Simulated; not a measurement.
# Ni5Ce, a composed functional: a self-consistent calculation at fixed positions

Program: an electronic-structure code (development build), plane waves with its own PAW datasets. The cell is a known structure type with other elements put in, then strained and with its atoms displaced. It was generated, and needn't be a real material.

## Input

Lengths are in Å, energies in eV and positions fractional. Keys for the starting density, mixing and convergence are left out.

```yaml
crystal:
  lattice:
    - [5.135167, 0.012144, -0.002764]
    - [-2.557066, 4.387279, -0.021025]
    - [-0.00224, -0.020966, 4.104448]
  atoms:
    - { symbol: Ni, position: [0.334428, 0.66242, 0.979029] }
    - { symbol: Ni, position: [0.665958, 0.28418, 0.978831] }
    - { symbol: Ni, position: [0.463785, 0.976435, 0.501402] }
    - { symbol: Ni, position: [0.507284, 0.504408, 0.483949] }
    - { symbol: Ni, position: [0.96549, 0.484992, 0.460292] }
    - { symbol: Ce, position: [0.999469, 0.016751, 0.971259] }
kpoints:
  mp_grid: { grid: [4, 4, 5], shift: [0.5, 0.0, 0.5] }
magnetization:
  spin_polarized: false
scf:
  occupations: { method: fermi_dirac, width: 0.015 }
  lower_state_search: "off"
hamiltonian:
  pseudopotentials: { kind: paw }
  xc: { exchange: { rpbe: 0.56, b88: 0.44 }, correlation: lyp }
basis:
  ecutwfc: 420
```

## Result

- Free energy: -35820.5573 eV per cell, -5970.0929 eV per atom (its zero depends on the PAW datasets)
- Energy extrapolated to zero smearing: -35820.5534 eV per cell
- Valence electrons: 102
- k-points at the start of the run: 40
- Spin: not polarised

Electrons near each atom are the smooth valence density's integral over a sphere (radii in Å: Ni 1.38, Ce 1.40). The spheres may overlap, only waves up to 11 Å⁻¹ are summed, and the values aren't ionic charges.

| Atom | Electrons |
|---|---|
| Ni 1 | 17.68 |
| Ni 2 | 17.75 |
| Ni 3 | 17.74 |
| Ni 4 | 17.63 |
| Ni 5 | 17.68 |
| Ce 6 | 9.36 |

Long-wave Fourier components of the smooth valence density, as its integral over the cell times exp(-iG·r), in electrons:

| h k l | d, Å | Re | Im |
|---|---|---|---|
| 1 0 0 | 4.443 | -24.1 | 0.59 |
| 1 -1 0 | 4.424 | -27.1 | 0.61 |
| 0 1 0 | 4.393 | -20.0 | -1.47 |
| 0 0 1 | 4.104 | -8.22 | 0.11 |
| 1 0 -1 | 3.024 | 4.05 | 2.69 |
| 1 -1 1 | 3.015 | 0.43 | 6.77 |
| 0 1 -1 | 3.014 | 7.78 | -7.69 |
| 1 0 1 | 3.006 | 5.61 | -3.40 |
| 1 -1 -1 | 3.003 | 2.16 | 5.76 |
| 0 1 1 | 2.984 | 7.75 | 1.03 |
| 2 -1 0 | 2.568 | 15.3 | -3.45 |
| 1 1 0 | 2.549 | 16.5 | -5.57 |
| 1 -2 0 | 2.539 | 13.2 | -6.15 |
| 2 0 0 | 2.221 | 22.9 | 8.78 |

This state isn't known to be the ground state.
